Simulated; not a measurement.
# Ti4S4, a composed functional +U: a self-consistent calculation at fixed positions

Program: an electronic-structure code (development build), plane waves with its own PAW datasets. The cell is a known structure type with other elements put in, at an estimated volume. It was generated, and needn't be a real material.

## Input

Lengths are in Å, energies in eV and positions fractional. Keys for the starting density, mixing and convergence are left out.

```yaml
crystal:
  lattice:
    - [1.740168, 3.014059, 0.0]
    - [-1.740168, 3.014059, 0.0]
    - [0.0, 0.0, 15.047481]
  atoms:
    - { symbol: Ti, position: [0.33333, 0.33334, 0.17], spin: 1.0 }
    - { symbol: Ti, position: [0.66666, 0.66667, 0.67], spin: 1.0 }
    - { symbol: Ti, position: [0.33333, 0.33334, 0.33], spin: -1.0 }
    - { symbol: Ti, position: [0.66667, 0.66667, 0.83], spin: -1.0 }
    - { symbol: S, position: [0.33333, 0.33334, 0.6] }
    - { symbol: S, position: [0.66666, 0.66667, 0.1] }
    - { symbol: S, position: [0.33333, 0.33334, 0.9] }
    - { symbol: S, position: [0.66667, 0.66667, 0.4] }
kpoints:
  mp_grid: { grid: [6, 6, 2], shift: [0.0, 0.0, 0.0] }
magnetization:
  spin_polarized: true
scf:
  occupations: { method: fermi_dirac, width: 0.0128 }
hamiltonian:
  pseudopotentials: { kind: paw }
  xc: { exchange: r2scan, correlation: pbesol }
  hubbard:
    projectors: all-electron-ortho-atomic
    sites: [{ species: Ti, l: d, u_eff: 3.47 }]
basis:
  ecutwfc: 500
```

## Result

- Free energy: -13661.0195 eV per cell, -1707.6274 eV per atom (its zero depends on the PAW datasets)
- Energy extrapolated to zero smearing: -13661.0186 eV per cell
- Valence electrons: 72
- k-points at the start of the run: 14
- Spin: collinear
- Total spin moment of the cell: about 0.8 μB

Electrons near each atom are the smooth valence density's integral over a sphere (radii in Å: Ti 1.40, S 1.32). The spheres may overlap, only waves up to 11 Å⁻¹ are summed, and the values aren't ionic charges. The spin moments are the program's own, from other spheres that don't overlap.

| Atom | Electrons | Spin moment, μB |
|---|---|---|
| Ti 1 | 11.25 | 0.92 |
| Ti 2 | 11.25 | 0.92 |
| Ti 3 | 11.24 | -0.68 |
| Ti 4 | 11.24 | -0.68 |
| S 5 | 5.68 | -0.09 |
| S 6 | 5.68 | -0.09 |
| S 7 | 5.68 | 0.08 |
| S 8 | 5.68 | 0.08 |

Long-wave Fourier components of the smooth valence density, as its integral over the cell times exp(-iG·r), in electrons:

| h k l | d, Å | Re | Im |
|---|---|---|---|
| 0 0 2 | 7.524 | -16.6 | -0.02 |
| 0 0 4 | 3.762 | -26.0 | 0.01 |
| 0 1 0 | 3.014 | -20.1 | 0.00 |
| 1 1 0 | 3.014 | -20.1 | 0.00 |
| 1 0 0 | 3.014 | -20.1 | 0.00 |
| 0 1 1 | 2.955 | -16.5 | 0.00 |
| 0 1 -1 | 2.955 | 16.5 | 0.00 |
| 1 1 1 | 2.955 | 16.5 | 0.00 |
| 1 1 -1 | 2.955 | -16.5 | 0.00 |
| 1 0 1 | 2.955 | -16.5 | 0.00 |
| 1 0 -1 | 2.955 | 16.5 | 0.00 |
| 0 1 2 | 2.798 | 5.95 | 0.01 |
| 0 1 -2 | 2.798 | 5.95 | -0.01 |
| 1 0 2 | 2.798 | 5.95 | 0.01 |

This state isn't known to be the ground state.
